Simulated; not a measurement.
# Ba2Sn2Cu4Se8, PBE +U: a self-consistent calculation at fixed positions

Program: an electronic-structure code (development build), plane waves with its own PAW datasets. The cell is a slab in vacuum. It was generated, and needn't be a real material.

## Input

Lengths are in Å, energies in eV and positions fractional. Keys for the starting density, mixing and convergence are left out.

```yaml
crystal:
  lattice:
    - [6.540471, 0.0, 0.0]
    - [-0.072775, -11.21965, 0.0]
    - [0.0, 0.0, 22.52782138]
  atoms:
    - { symbol: Ba, position: [0.373785, 0.008744, 0.5184604] }
    - { symbol: Ba, position: [0.35744, 0.521626, 0.52158733] }
    - { symbol: Sn, position: [0.365461, 0.754343, 0.37731123] }
    - { symbol: Sn, position: [0.903407, 0.245949, 0.45675764] }
    - { symbol: Cu, position: [0.83234, 0.898575, 0.47077045], spin: 1.0 }
    - { symbol: Cu, position: [0.019541, 0.117603, 0.62268877], spin: 1.0 }
    - { symbol: Cu, position: [0.831296, 0.648963, 0.46481621], spin: 1.0 }
    - { symbol: Cu, position: [0.029131, 0.321972, 0.61890424], spin: 1.0 }
    - { symbol: Se, position: [0.5766, 0.947643, 0.38155881] }
    - { symbol: Se, position: [0.890451, 0.074773, 0.51880749] }
    - { symbol: Se, position: [0.559029, 0.554118, 0.40204417] }
    - { symbol: Se, position: [0.884209, 0.448973, 0.52139977] }
    - { symbol: Se, position: [0.158408, 0.744704, 0.46342396] }
    - { symbol: Se, position: [0.323518, 0.248656, 0.44090431] }
    - { symbol: Se, position: [0.643119, 0.767046, 0.54524008] }
    - { symbol: Se, position: [0.328368, 0.25369, 0.60452877] }
kpoints:
  mp_grid: { grid: [3, 2, 1], shift: [0.0, 0.0, 0.0] }
magnetization:
  spin_polarized: true
scf:
  occupations: { method: fermi_dirac }
hamiltonian:
  pseudopotentials: { kind: paw }
  xc: pbe
  hubbard:
    projectors: all-electron-ortho-atomic
    sites: [{ species: Cu, l: d, u_eff: 1.99 }]
efield:
  axis: 3
  dipole_correction: true
  amplitude: -0.265
basis:
  ecutwfc: 420
```

## Result

- Free energy: -94204.2617 eV per cell, -5887.7664 eV per atom (its zero depends on the PAW datasets)
- Energy extrapolated to zero smearing: -94204.0540 eV per cell
- Valence electrons: 252
- k-points at the start of the run: 4
- Spin: collinear, with every site's spin moment under 0.01 μB

Electrons near each atom are the smooth valence density's integral over a sphere (radii in Å: Ba 1.40, Sn 1.40, Cu 1.40, Se 1.40). The spheres may overlap, only waves up to 11 Å⁻¹ are summed, and the values aren't ionic charges.

| Atom | Electrons |
|---|---|
| Ba 1 | 7.34 |
| Ba 2 | 7.38 |
| Sn 3 | 12.27 |
| Sn 4 | 12.21 |
| Cu 5 | 18.45 |
| Cu 6 | 18.30 |
| Cu 7 | 18.44 |
| Cu 8 | 18.55 |
| Se 9 | 14.87 |
| Se 10 | 15.26 |
| Se 11 | 14.94 |
| Se 12 | 14.95 |
| Se 13 | 15.17 |
| Se 14 | 14.81 |
| Se 15 | 14.94 |
| Se 16 | 15.09 |

Long-wave Fourier components of the smooth valence density, as its integral over the cell times exp(-iG·r), in electrons:

| h k l | d, Å | Re | Im |
|---|---|---|---|
| 0 0 1 | 22.528 | -221 | -3.56 |
| 0 0 2 | 11.264 | 144 | 9.48 |
| 0 1 0 | 11.220 | 10.3 | -4.46 |
| 0 1 1 | 10.043 | 34.1 | 0.78 |
| 0 1 -1 | 10.043 | -48.8 | -2.58 |
| 0 1 2 | 7.949 | -59.2 | 10.8 |
| 0 1 -2 | 7.949 | 60.6 | 17.3 |
| 0 0 3 | 7.509 | -58.1 | -18.5 |
| 1 0 0 | 6.540 | 25.3 | 16.5 |
| 1 0 1 | 6.281 | -15.9 | 15.0 |
| 1 0 -1 | 6.281 | -34.5 | -55.6 |
| 0 1 3 | 6.240 | 50.9 | -23.7 |
| 0 1 -3 | 6.240 | -42.1 | -32.2 |
| 1 -1 0 | 5.666 | 37.3 | 42.9 |

This state isn't known to be the ground state.
